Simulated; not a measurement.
# Ru2PrGe2, r2SCAN: a self-consistent calculation at fixed positions

Program: an electronic-structure code (development build), plane waves with its own PAW datasets. The cell is strained, with displaced atoms. It was generated, and needn't be a real material.

## Input

Lengths are in Å, energies in eV and positions fractional. Keys for the starting density, mixing and convergence are left out.

```yaml
crystal:
  lattice:
    - [-0.039415, 4.376649, -0.030871]
    - [4.354352, -0.039415, -0.04887]
    - [2.214914, 2.204905, -5.182418]
  atoms:
    - { symbol: Ru, position: [0.760308, 0.277904, 0.475438] }
    - { symbol: Ru, position: [0.200548, 0.722753, 0.506979] }
    - { symbol: Pr, position: [0.04803, 0.946884, 0.043424] }
    - { symbol: Ge, position: [0.425619, 0.372871, 0.177107] }
    - { symbol: Ge, position: [0.572974, 0.572031, 0.804276] }
kpoints:
  mp_grid: { grid: [5, 5, 4], shift: [0.5, 0.5, 0.5] }
magnetization:
  spin_polarized: false
scf:
  occupations: { method: gaussian, width: 0.2911 }
  lower_state_search: standard
hamiltonian:
  pseudopotentials: { kind: paw }
  xc: r2scan
basis:
  ecutwfc: 500
```

## Result

- Free energy: -27333.9262 eV per cell, -5466.7852 eV per atom (its zero depends on the PAW datasets)
- Energy extrapolated to zero smearing: -27333.6924 eV per cell
- Valence electrons: 73
- k-points at the start of the run: 50
- Spin: not polarised

Electrons near each atom are the smooth valence density's integral over a sphere (radii in Å: Ru 1.40, Pr 1.40, Ge 1.40). The spheres may overlap, only waves up to 11 Å⁻¹ are summed, and the values aren't ionic charges.

| Atom | Electrons |
|---|---|
| Ru 1 | 14.97 |
| Ru 2 | 14.96 |
| Pr 3 | 10.42 |
| Ge 4 | 13.70 |
| Ge 5 | 13.69 |

Long-wave Fourier components of the smooth valence density, as its integral over the cell times exp(-iG·r), in electrons:

| h k l | d, Å | Re | Im |
|---|---|---|---|
| 0 0 1 | 5.141 | -8.16 | -3.49 |
| 1 0 1 | 4.047 | -12.5 | -5.79 |
| 0 1 1 | 4.042 | -9.03 | -3.83 |
| 1 0 0 | 4.006 | -8.08 | -1.90 |
| 0 1 0 | 3.977 | -14.6 | -0.55 |
| 1 -1 0 | 3.115 | 4.13 | -9.35 |
| 1 1 1 | 3.058 | 5.83 | -0.15 |
| 0 1 2 | 2.723 | 7.56 | -0.26 |
| 1 0 2 | 2.717 | 8.36 | -2.96 |
| 1 0 -1 | 2.680 | 0.79 | -0.50 |
| 1 -1 -1 | 2.671 | 30.7 | -2.65 |
| 0 1 -1 | 2.664 | 12.3 | 2.79 |
| 1 1 2 | 2.659 | 25.7 | 3.27 |
| 1 -1 1 | 2.657 | 23.7 | -0.97 |

This state isn't known to be the ground state.
